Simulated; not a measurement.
# Ti2F6, PBE with on-site exact exchange: a self-consistent calculation at fixed positions

Program: an electronic-structure code (development build), plane waves with its own PAW datasets. The cell is a known structure type with other elements put in, at an estimated volume. It was generated, and needn't be a real material.

## Input

Lengths are in Å, energies in eV and positions fractional. Keys for the starting density, mixing and convergence are left out.

```yaml
crystal:
  lattice:
    - [2.44432462, 4.23369333, 0.0]
    - [-2.44432462, 4.23369333, 0.0]
    - [0.0, -2.82246222, 4.11827101]
  symmetry: { detect: false, time_reversal: true }
  atoms:
    - { symbol: Ti, position: [0.0, 0.0, 0.0], spin: 1.0 }
    - { symbol: F, position: [0.1752, 0.3241, 0.249] }
    - { symbol: F, position: [0.7497, 0.1752, 0.249] }
    - { symbol: F, position: [0.3241, 0.7497, 0.249] }
    - { symbol: F, position: [0.8248, 0.6759, 0.751] }
    - { symbol: F, position: [0.2503, 0.8248, 0.751] }
    - { symbol: F, position: [0.6759, 0.2503, 0.751] }
    - { symbol: Ti, position: [0.5, 0.5, 0.5], spin: 1.0 }
kpoints:
  mp_grid: { grid: [5, 5, 5], shift: [0.0, 0.0, 0.0] }
magnetization:
  spin_polarized: true
scf:
  occupations: { method: fermi_dirac }
  lower_state_search: standard
hamiltonian:
  pseudopotentials: { kind: paw }
  xc: pbe
  hubbard:
    projectors: all-electron-ortho-atomic
    sites: [{ species: Ti, l: d, exx: { coeff: 0.22 } }]
basis:
  ecutwfc: 420
```

## Result

- Free energy: -9849.0885 eV per cell, -1231.1361 eV per atom (its zero depends on the PAW datasets)
- Energy extrapolated to zero smearing: -9849.0866 eV per cell
- Valence electrons: 66
- k-points at the start of the run: 63
- Spin: collinear
- Total spin moment of the cell: about -2.0 μB

Electrons near each atom are the smooth valence density's integral over a sphere (radii in Å: Ti 1.40, F 0.96). The spheres may overlap, only waves up to 11 Å⁻¹ are summed, and the values aren't ionic charges. The spin moments are the program's own, from other spheres that don't overlap.

| Atom | Electrons | Spin moment, μB |
|---|---|---|
| Ti 1 | 13.93 | -0.63 |
| F 2 | 6.93 | -0.01 |
| F 3 | 6.93 | -0.01 |
| F 4 | 6.93 | -0.01 |
| F 5 | 6.93 | -0.01 |
| F 6 | 6.93 | -0.01 |
| F 7 | 6.93 | -0.01 |
| Ti 8 | 13.84 | -0.64 |

Long-wave Fourier components of the smooth valence density, as the integral over the cell of the density times exp(-iG·r), in electrons:

| h k l | d, Å | Re | Im |
|---|---|---|---|
| 0 0 1 | 4.118 | 0.23 | 0.00 |
| 0 1 0 | 4.005 | 0.03 | 0.00 |
| 1 0 0 | 4.005 | 0.09 | 0.00 |
| 1 1 -1 | 4.005 | -0.04 | 0.00 |
| 0 1 -1 | 3.492 | 25.2 | 0.00 |
| 1 0 -1 | 3.492 | 25.3 | 0.00 |
| 1 1 0 | 3.492 | 25.3 | 0.00 |
| 0 1 1 | 2.495 | 4.78 | 0.00 |
| 1 0 1 | 2.495 | 4.67 | 0.00 |
| 1 1 -2 | 2.495 | 4.65 | 0.00 |
| 1 -1 0 | 2.444 | 0.75 | 0.00 |
| 1 2 -1 | 2.444 | 0.74 | 0.00 |
| 2 1 -1 | 2.444 | 0.69 | 0.00 |
| 0 1 -2 | 2.134 | 0.07 | 0.00 |

This state isn't known to be the ground state.
